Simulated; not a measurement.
# RbIRu3, PBE: a self-consistent calculation at fixed positions

Program: an electronic-structure code (development build), plane waves with its own PAW datasets. The cell is a known structure type with other elements put in, at an estimated volume. It was generated, and needn't be a real material.

## Input

Lengths are in Å, energies in eV and positions fractional. Keys for the starting density, mixing and convergence are left out.

```yaml
crystal:
  lattice:
    - [4.767857, 0.0, 0.0]
    - [0.0, 4.767857, 0.0]
    - [0.0, 0.0, 4.767857]
  atoms:
    - { symbol: Rb, position: [0.0, 0.0, 0.0] }
    - { symbol: I, position: [0.5, 0.5, 0.5] }
    - { symbol: Ru, position: [0.5, 0.5, 0.0] }
    - { symbol: Ru, position: [0.0, 0.5, 0.5] }
    - { symbol: Ru, position: [0.5, 0.0, 0.5] }
kpoints:
  mp_grid: { grid: [4, 4, 4], shift: [0.0, 0.0, 0.0] }
magnetization:
  spin_polarized: false
scf:
  occupations: { method: fermi_dirac }
  lower_state_search: "off"
hamiltonian:
  pseudopotentials: { kind: paw }
  xc: pbe
basis:
  ecutwfc: 420
```

## Result

- Free energy: -28407.3481 eV per cell, -5681.4696 eV per atom (its zero depends on the PAW datasets)
- Energy extrapolated to zero smearing: -28407.2067 eV per cell
- Valence electrons: 74
- k-points at the start of the run: 10
- Spin: not polarised

Electrons near each atom are the smooth valence density's integral over a sphere (radii in Å: Rb 1.40, I 1.40, Ru 1.40). The spheres may overlap, only waves up to 11 Å⁻¹ are summed, and the values aren't ionic charges.

| Atom | Electrons |
|---|---|
| Rb 1 | 7.56 |
| I 2 | 16.06 |
| Ru 3 | 15.23 |
| Ru 4 | 15.23 |
| Ru 5 | 15.23 |

Long-wave Fourier components of the smooth valence density, as its integral over the cell times exp(-iG·r), in electrons:

| h k l | d, Å | Re | Im |
|---|---|---|---|
| 0 0 1 | 4.768 | -19.9 | 0.00 |
| 0 1 0 | 4.768 | -19.9 | 0.00 |
| 1 0 0 | 4.768 | -19.9 | 0.00 |
| 0 1 1 | 3.371 | 5.05 | 0.00 |
| 0 1 -1 | 3.371 | 5.05 | 0.00 |
| 1 0 1 | 3.371 | 5.05 | 0.00 |
| 1 0 -1 | 3.371 | 5.05 | 0.00 |
| 1 1 0 | 3.371 | 5.05 | 0.00 |
| 1 -1 0 | 3.371 | 5.05 | 0.00 |
| 1 1 1 | 2.753 | 21.1 | 0.00 |
| 1 1 -1 | 2.753 | 21.1 | 0.00 |
| 1 -1 1 | 2.753 | 21.1 | 0.00 |
| 1 -1 -1 | 2.753 | 21.1 | 0.00 |
| 0 0 2 | 2.384 | 33.5 | 0.00 |

This state isn't known to be the ground state.
